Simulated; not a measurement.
# Zn8Ca4Sb8, a composed functional: a self-consistent calculation at fixed positions

Program: an electronic-structure code (development build), plane waves with its own PAW datasets. The cell is disordered. It was generated, and needn't be a real material.

## Input

Lengths are in Å, energies in eV and positions fractional. Keys for the starting density, mixing and convergence are left out.

```yaml
crystal:
  lattice:
    - [8.670355, 0.70061, 0.213298]
    - [-0.936574, 7.390509, -0.719583]
    - [0.013543, -1.586228, 8.810745]
  atoms:
    - { symbol: Zn, position: [0.724042, 0.964308, 0.588042] }
    - { symbol: Zn, position: [0.432565, 0.563483, 0.88699] }
    - { symbol: Zn, position: [0.022808, 0.559216, 0.17863] }
    - { symbol: Zn, position: [0.449428, 0.819057, 0.436157] }
    - { symbol: Zn, position: [0.027306, 0.276559, 0.329986] }
    - { symbol: Zn, position: [0.737177, 0.496563, 0.730614] }
    - { symbol: Zn, position: [0.157882, 0.742248, 0.972872] }
    - { symbol: Zn, position: [0.766423, 0.587519, 0.436298] }
    - { symbol: Ca, position: [0.391328, 0.232721, 0.58891] }
    - { symbol: Ca, position: [0.183461, 0.617805, 0.580635] }
    - { symbol: Ca, position: [0.77706, 0.241936, 0.02244] }
    - { symbol: Ca, position: [0.440464, 0.434663, 0.19653] }
    - { symbol: Sb, position: [0.30372, 0.030869, 0.223315] }
    - { symbol: Sb, position: [0.224741, 0.18823, 0.911212] }
    - { symbol: Sb, position: [0.462974, 0.901583, 0.781034] }
    - { symbol: Sb, position: [0.70057, 0.187615, 0.369357] }
    - { symbol: Sb, position: [0.612351, 0.845117, 0.111608] }
    - { symbol: Sb, position: [0.003737, 0.262609, 0.677434] }
    - { symbol: Sb, position: [0.95172, 0.900936, 0.797777] }
    - { symbol: Sb, position: [0.034563, 0.920616, 0.405829] }
kpoints:
  mp_grid: { grid: [2, 3, 2], shift: [0.5, 0.0, 0.5] }
magnetization:
  spin_polarized: false
scf:
  occupations: { method: fermi_dirac, width: 0.1047 }
  lower_state_search: "off"
hamiltonian:
  pseudopotentials: { kind: paw }
  xc: { exchange: r2scan, correlation: pbe }
basis:
  ecutwfc: 500
```

## Result

- Free energy: -85875.3603 eV per cell, -4293.7680 eV per atom (its zero depends on the PAW datasets)
- Energy extrapolated to zero smearing: -85875.1752 eV per cell
- Valence electrons: 256
- k-points at the start of the run: 6
- Spin: not polarised

Electrons near each atom are the smooth valence density's integral over a sphere (radii in Å: Zn 1.40, Ca 1.40, Sb 1.40). The spheres may overlap, only waves up to 11 Å⁻¹ are summed, and the values aren't ionic charges.

| Atom | Electrons |
|---|---|
| Zn 1 | 11.02 |
| Zn 2 | 11.05 |
| Zn 3 | 10.96 |
| Zn 4 | 11.04 |
| Zn 5 | 11.03 |
| Zn 6 | 10.89 |
| Zn 7 | 10.96 |
| Zn 8 | 10.91 |
| Ca 9 | 8.37 |
| Ca 10 | 8.36 |
| Ca 11 | 8.30 |
| Ca 12 | 8.35 |
| Sb 13 | 13.04 |
| Sb 14 | 12.99 |
| Sb 15 | 12.99 |
| Sb 16 | 13.04 |
| Sb 17 | 12.97 |
| Sb 18 | 13.05 |
| Sb 19 | 13.03 |
| Sb 20 | 12.99 |

Long-wave Fourier components of the smooth valence density, as its integral over the cell times exp(-iG·r), in electrons:

| h k l | d, Å | Re | Im |
|---|---|---|---|
| 1 0 0 | 8.691 | 5.73 | -2.79 |
| 0 0 1 | 8.620 | -12.0 | 3.01 |
| 0 1 0 | 7.199 | 22.5 | 4.29 |
| 0 1 -1 | 6.446 | -2.24 | 7.18 |
| 1 0 -1 | 6.125 | -9.21 | -24.3 |
| 1 0 1 | 6.116 | -9.61 | -21.9 |
| 1 -1 0 | 5.674 | -8.03 | 10.1 |
| 1 1 0 | 5.423 | -3.39 | -21.0 |
| 1 -1 1 | 5.280 | -4.40 | 15.5 |
| 1 1 -1 | 5.081 | 1.72 | -4.18 |
| 0 1 1 | 4.912 | -12.9 | 7.06 |
| 2 0 0 | 4.346 | 9.80 | -3.69 |
| 1 -1 -1 | 4.337 | 12.6 | -18.0 |
| 0 0 2 | 4.310 | -11.1 | 16.9 |

This state isn't known to be the ground state.
